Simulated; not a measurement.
# K8P6, r2SCAN: a self-consistent calculation at fixed positions

Program: an electronic-structure code (development build), plane waves with its own PAW datasets. The cell is strained, with displaced atoms. It was generated, and needn't be a real material.

## Input

Lengths are in Å, energies in eV and positions fractional. Keys for the starting density, mixing and convergence are left out.

```yaml
crystal:
  lattice:
    - [4.873986, -0.011889, 0.123785]
    - [2.450176, -5.352702, 0.16038]
    - [-0.362554, 0.260146, -14.779621]
  atoms:
    - { symbol: K, position: [0.480052, 0.054446, 0.751807] }
    - { symbol: K, position: [0.518142, 0.962579, 0.252622] }
    - { symbol: K, position: [0.179592, 0.619926, 0.612515] }
    - { symbol: K, position: [0.816921, 0.379721, 0.111856] }
    - { symbol: K, position: [0.798768, 0.374219, 0.38982] }
    - { symbol: K, position: [0.199821, 0.61655, 0.890842] }
    - { symbol: P, position: [0.898236, 0.223678, 0.877631] }
    - { symbol: P, position: [0.091652, 0.779822, 0.377742] }
    - { symbol: P, position: [0.120044, 0.745827, 0.121588] }
    - { symbol: P, position: [0.887779, 0.234478, 0.623436] }
    - { symbol: K, position: [0.504139, 0.002366, 0.504103] }
    - { symbol: K, position: [0.504846, 0.978559, 0.997142] }
    - { symbol: P, position: [0.785961, 0.426866, 0.744811] }
    - { symbol: P, position: [0.220869, 0.566167, 0.251945] }
kpoints:
  mp_grid: { grid: [4, 4, 2], shift: [0.0, 0.0, 0.0] }
magnetization:
  spin_polarized: false
scf:
  occupations: { method: gaussian, width: 0.0387 }
  lower_state_search: "off"
hamiltonian:
  pseudopotentials: { kind: paw }
  xc: r2scan
basis:
  ecutwfc: 500
```

## Result

- Free energy: -16901.4409 eV per cell, -1207.2458 eV per atom (its zero depends on the PAW datasets)
- Energy extrapolated to zero smearing: -16901.4378 eV per cell
- Valence electrons: 102
- k-points at the start of the run: 20
- Spin: not polarised

Electrons near each atom are the smooth valence density's integral over a sphere (radii in Å: K 1.40, P 1.39). The spheres may overlap, only waves up to 11 Å⁻¹ are summed, and the values aren't ionic charges.

| Atom | Electrons |
|---|---|
| K 1 | 7.91 |
| K 2 | 7.90 |
| K 3 | 7.88 |
| K 4 | 7.88 |
| K 5 | 7.88 |
| K 6 | 7.88 |
| P 7 | 4.48 |
| P 8 | 4.58 |
| P 9 | 4.54 |
| P 10 | 4.72 |
| K 11 | 7.87 |
| K 12 | 7.86 |
| P 13 | 4.79 |
| P 14 | 4.73 |

Long-wave Fourier components of the smooth valence density, as the integral over the cell of the density times exp(-iG·r), in electrons:

| h k l | d, Å | Re | Im |
|---|---|---|---|
| 0 0 1 | 14.758 | -0.14 | 0.41 |
| 0 0 2 | 7.379 | -2.55 | 0.09 |
| 0 1 0 | 5.344 | 2.00 | -0.35 |
| 0 1 -1 | 5.083 | -5.44 | 0.95 |
| 0 1 1 | 4.968 | 4.08 | 1.43 |
| 0 0 3 | 4.920 | 0.82 | 0.83 |
| 1 1 0 | 4.437 | -5.35 | 0.71 |
| 1 0 0 | 4.425 | -4.97 | 0.41 |
| 0 1 -2 | 4.404 | 2.58 | 0.21 |
| 1 1 -1 | 4.322 | 4.99 | -0.83 |
| 1 0 -1 | 4.275 | -5.71 | -1.04 |
| 0 1 2 | 4.256 | 2.71 | 2.96 |
| 1 0 1 | 4.204 | 5.44 | -1.04 |
| 1 1 1 | 4.181 | -5.54 | -1.45 |

This state isn't known to be the ground state.
